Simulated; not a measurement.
# O3Ge2K2, PBE: a self-consistent calculation at fixed positions

Program: an electronic-structure code (development build), plane waves with its own PAW datasets. The cell is a known structure type with other elements put in, then strained and with its atoms displaced. It was generated, and needn't be a real material.

## Input

Lengths are in Å, energies in eV and positions fractional. Keys for the starting density, mixing and convergence are left out.

```yaml
crystal:
  lattice:
    - [2.933341, 1.691564, 4.662519]
    - [-2.92895, 1.690946, 4.659985]
    - [0.00166, -3.384283, 4.661895]
  atoms:
    - { symbol: O, position: [0.9994, 0.975029, 0.522316] }
    - { symbol: O, position: [0.48444, 0.989854, 0.007621] }
    - { symbol: O, position: [0.012903, 0.511218, 0.979727] }
    - { symbol: Ge, position: [0.230239, 0.261141, 0.224376] }
    - { symbol: Ge, position: [0.7527, 0.769438, 0.78137] }
    - { symbol: K, position: [0.982597, 0.992123, 0.016794] }
    - { symbol: K, position: [0.505465, 0.492212, 0.498305] }
kpoints:
  mp_grid: { grid: [4, 4, 4], shift: [0.0, 0.0, 0.0] }
magnetization:
  spin_polarized: false
scf:
  occupations: { method: fermi_dirac }
  lower_state_search: "off"
hamiltonian:
  pseudopotentials: { kind: paw }
  xc: pbe
basis:
  ecutwfc: 420
```

## Result

- Free energy: -13370.2425 eV per cell, -1910.0346 eV per atom (its zero depends on the PAW datasets)
- Energy extrapolated to zero smearing: -13370.2424 eV per cell
- Valence electrons: 64
- k-points at the start of the run: 36
- Spin: not polarised

Electrons near each atom are the smooth valence density's integral over a sphere (radii in Å: O 0.95, Ge 1.40, K 1.40). The spheres may overlap, only waves up to 11 Å⁻¹ are summed, and the values aren't ionic charges.

| Atom | Electrons |
|---|---|
| O 1 | 5.64 |
| O 2 | 5.68 |
| O 3 | 5.69 |
| Ge 4 | 12.99 |
| Ge 5 | 13.56 |
| K 6 | 7.85 |
| K 7 | 7.86 |

Long-wave Fourier components of the smooth valence density, as its integral over the cell times exp(-iG·r), in electrons:

| h k l | d, Å | Re | Im |
|---|---|---|---|
| 1 0 0 | 4.773 | 7.05 | 0.12 |
| 0 0 1 | 4.771 | 9.51 | 0.39 |
| 0 1 0 | 4.770 | 6.00 | 1.60 |
| 1 1 1 | 4.662 | -22.5 | -0.07 |
| 1 0 1 | 4.109 | -14.1 | -0.21 |
| 0 1 1 | 4.107 | -14.2 | 2.16 |
| 1 1 0 | 4.107 | -14.6 | 2.78 |
| 1 -1 0 | 2.931 | 24.1 | 1.95 |
| 1 0 -1 | 2.931 | 24.1 | 0.00 |
| 0 1 -1 | 2.930 | 24.3 | -0.42 |
| 2 1 1 | 2.880 | 22.8 | 1.92 |
| 1 1 2 | 2.880 | 22.1 | -2.65 |
| 1 2 1 | 2.878 | 23.0 | -3.86 |
| 1 -1 1 | 2.498 | -7.86 | 1.35 |

This state isn't known to be the ground state.
